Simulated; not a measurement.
# Si2IPd2, PBE with spin-orbit coupling: a self-consistent calculation at fixed positions

Program: an electronic-structure code (development build), plane waves with its own PAW datasets. The cell is a known structure type with other elements put in, at an estimated volume. It was generated, and needn't be a real material.

## Input

Lengths are in Å, energies in eV and positions fractional. Keys for the starting density, mixing and convergence are left out.

```yaml
crystal:
  lattice:
    - [0.0, 4.46107883, 0.0]
    - [4.46107883, 0.0, 0.0]
    - [2.23053991, 2.23053991, -5.1110925]
  atoms:
    - { symbol: Si, position: [0.375, 0.375, 0.25] }
    - { symbol: Si, position: [0.625, 0.625, 0.75] }
    - { symbol: I, position: [0.0, 0.0, 0.0] }
    - { symbol: Pd, position: [0.75, 0.25, 0.5], spin: 1, spin_axis: [0.37138, 0.37138, -0.85098] }
    - { symbol: Pd, position: [0.25, 0.75, 0.5], spin: 1, spin_axis: [0.37138, 0.37138, -0.85098] }
kpoints:
  mp_grid: { grid: [5, 5, 4], shift: [0.5, 0.5, 0.5] }
magnetization:
  noncollinear: true
  spin_orbit: true
scf:
  occupations: { method: fermi_dirac }
hamiltonian:
  pseudopotentials: { kind: paw_fr }
  xc: pbe
basis:
  ecutwfc: 420
```

## Result

- Free energy: -22737.5549 eV per cell, -4547.5110 eV per atom (its zero depends on the PAW datasets)
- Energy extrapolated to zero smearing: -22737.5136 eV per cell
- Valence electrons: 61
- k-points at the start of the run: 30
- Spin: spinor wavefunctions, with every site's spin moment under 0.01 μB

Electrons near each atom are the smooth valence density's integral over a sphere (radii in Å: Si 1.40, I 1.40, Pd 1.40). The spheres may overlap, only waves up to 11 Å⁻¹ are summed, and the values aren't ionic charges.

| Atom | Electrons |
|---|---|
| Si 1 | 3.18 |
| Si 2 | 3.18 |
| I 3 | 14.98 |
| Pd 4 | 17.25 |
| Pd 5 | 17.25 |

Long-wave Fourier components of the smooth valence density, as its integral over the cell times exp(-iG·r), in electrons:

| h k l | d, Å | Re | Im |
|---|---|---|---|
| 0 0 1 | 5.111 | -16.8 | 0.00 |
| 0 1 1 | 4.089 | 9.77 | 0.00 |
| 1 0 1 | 4.089 | 9.77 | 0.00 |
| 0 1 0 | 4.089 | 9.77 | 0.00 |
| 1 0 0 | 4.089 | 9.77 | 0.00 |
| 1 -1 0 | 3.155 | -11.3 | 0.00 |
| 1 1 1 | 3.155 | -11.3 | 0.00 |
| 0 1 2 | 2.708 | 10.2 | 0.00 |
| 1 0 2 | 2.708 | 10.2 | 0.00 |
| 0 1 -1 | 2.708 | 10.2 | 0.00 |
| 1 0 -1 | 2.708 | 10.2 | 0.00 |
| 1 1 2 | 2.684 | 30.2 | 0.00 |
| 1 -1 1 | 2.684 | 30.2 | 0.00 |
| 1 -1 -1 | 2.684 | 30.2 | 0.00 |

This state isn't known to be the ground state.
